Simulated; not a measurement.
# CH4, a composed functional: a self-consistent calculation at fixed positions

Program: an electronic-structure code (development build), plane waves with its own PAW datasets. The system is an isolated atom, molecule or cluster in a periodic box.

## Input

Lengths are in Å, energies in eV and positions fractional. Keys for the starting density, mixing and convergence are left out.

```yaml
crystal:
  lattice:
    - [12.006767, 0.0, 0.0]
    - [0.0, 11.931577, 0.0]
    - [0.0, 0.0, 11.882432]
  atoms:
    - { symbol: C, position: [0.48686942, 0.482110557, 0.486210807] }
    - { symbol: H, position: [0.48362591, 0.567298749, 0.472440075] }
    - { symbol: H, position: [0.467355455, 0.465068818, 0.565509129] }
    - { symbol: H, position: [0.429991533, 0.432701251, 0.434490871] }
    - { symbol: H, position: [0.570008467, 0.442011607, 0.473183645] }
kpoints:
  mp_grid: { grid: [1, 1, 1], shift: [0, 0, 0] }
magnetization:
  spin_polarized: false
scf:
  occupations: { method: fermi_dirac }
hamiltonian:
  pseudopotentials: { kind: paw }
  xc: { preset: r2scan0, exx: 0.111 }
basis:
  ecutwfc: 500
```

## Result

- Free energy: -316.3433 eV per cell, -63.2687 eV per atom (its zero depends on the PAW datasets)
- Valence electrons: 8
- k-points at the start of the run: 1
- Spin: not polarised

Electrons near each atom are the smooth valence density's integral over a sphere (radii in Å: C 1.06, H 0.66). The spheres may overlap, only waves up to 11 Å⁻¹ are summed, and the values aren't ionic charges.

| Atom | Electrons |
|---|---|
| C 1 | 4.76 |
| H 2 | 0.95 |
| H 3 | 1.01 |
| H 4 | 0.87 |
| H 5 | 0.84 |

Long-wave Fourier components of the smooth valence density, as its integral over the cell times exp(-iG·r), in electrons:

| h k l | d, Å | Re | Im |
|---|---|---|---|
| 1 0 0 | 12.007 | -7.54 | -0.61 |
| 0 1 0 | 11.932 | -7.49 | -0.99 |
| 0 0 1 | 11.882 | -7.56 | -0.67 |
| 1 1 0 | 8.463 | 7.01 | 1.46 |
| 1 -1 0 | 8.463 | 7.14 | -0.32 |
| 1 0 1 | 8.446 | 7.07 | 1.16 |
| 1 0 -1 | 8.446 | 7.19 | -0.06 |
| 0 1 1 | 8.419 | 6.99 | 1.52 |
| 0 1 -1 | 8.419 | 7.18 | 0.31 |
| 1 1 1 | 6.894 | -6.51 | -1.87 |
| 1 1 -1 | 6.894 | -6.77 | -0.81 |
| 1 -1 1 | 6.894 | -6.77 | -0.26 |
| 1 -1 -1 | 6.894 | -6.71 | 0.88 |
| 2 0 0 | 6.003 | 6.33 | 1.11 |

This state isn't known to be the ground state.
